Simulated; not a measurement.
# Rb2Cl6Mn, r2SCAN: a self-consistent calculation at fixed positions

Program: an electronic-structure code (development build), plane waves with its own PAW datasets. The cell is a slab in vacuum. It was generated, and needn't be a real material.

## Input

Lengths are in Å, energies in eV and positions fractional. Keys for the starting density, mixing and convergence are left out.

```yaml
crystal:
  lattice:
    - [6.792563, 0.0, 0.0]
    - [3.285858, -5.881948, 0.0]
    - [0.0, 0.0, 16.800863]
  atoms:
    - { symbol: Rb, position: [0.478323, 0.543368, 0.247575] }
    - { symbol: Rb, position: [0.820593, 0.843091, 0.07871] }
    - { symbol: Cl, position: [0.049848, 0.464292, 0.238192] }
    - { symbol: Cl, position: [0.338995, 0.306065, 0.087267] }
    - { symbol: Cl, position: [0.333967, 0.860135, 0.087855] }
    - { symbol: Cl, position: [0.043277, 0.035756, 0.233647] }
    - { symbol: Cl, position: [0.503092, 0.019053, 0.232048] }
    - { symbol: Cl, position: [0.8067, 0.351837, 0.086625] }
    - { symbol: Mn, position: [0.192175, 0.164185, 0.159396] }
kpoints:
  mp_grid: { grid: [3, 3, 1], shift: [0.5, 0.0, 0.0] }
magnetization:
  spin_polarized: false
scf:
  occupations: { method: fermi_dirac, width: 0.0498 }
  lower_state_search: "off"
hamiltonian:
  pseudopotentials: { kind: paw }
  xc: r2scan
basis:
  ecutwfc: 500
```

## Result

- Free energy: -16972.5255 eV per cell, -1885.8362 eV per atom (its zero depends on the PAW datasets)
- Energy extrapolated to zero smearing: -16972.4405 eV per cell
- Valence electrons: 75
- k-points at the start of the run: 5
- Spin: not polarised

Electrons near each atom are the smooth valence density's integral over a sphere (radii in Å: Rb 1.40, Cl 1.28, Mn 1.40). The spheres may overlap, only waves up to 11 Å⁻¹ are summed, and the values aren't ionic charges.

| Atom | Electrons |
|---|---|
| Rb 1 | 7.46 |
| Rb 2 | 7.46 |
| Cl 3 | 6.28 |
| Cl 4 | 6.32 |
| Cl 5 | 6.29 |
| Cl 6 | 6.36 |
| Cl 7 | 6.28 |
| Cl 8 | 6.19 |
| Mn 9 | 15.42 |

Long-wave Fourier components of the smooth valence density, as the integral over the cell of the density times exp(-iG·r), in electrons:

| h k l | d, Å | Re | Im |
|---|---|---|---|
| 0 0 1 | 16.801 | 35.3 | -56.5 |
| 0 0 2 | 8.400 | -19.6 | -40.7 |
| 1 0 0 | 5.930 | 2.19 | -14.9 |
| 0 1 0 | 5.882 | 7.94 | -12.8 |
| 1 1 0 | 5.834 | -9.85 | -12.8 |
| 0 0 3 | 5.600 | -19.0 | -2.47 |
| 1 0 1 | 5.592 | -11.9 | -6.97 |
| 1 0 -1 | 5.592 | 15.8 | -3.42 |
| 0 1 1 | 5.552 | -5.02 | -11.8 |
| 0 1 -1 | 5.552 | 17.1 | -0.53 |
| 1 1 1 | 5.511 | -17.6 | 1.81 |
| 1 1 -1 | 5.511 | 4.78 | -13.0 |
| 1 0 2 | 4.845 | -10.7 | 6.68 |
| 1 0 -2 | 4.845 | 9.44 | 13.5 |

This state isn't known to be the ground state. Spin polarisation was switched off, and a magnetic state may lie much lower.
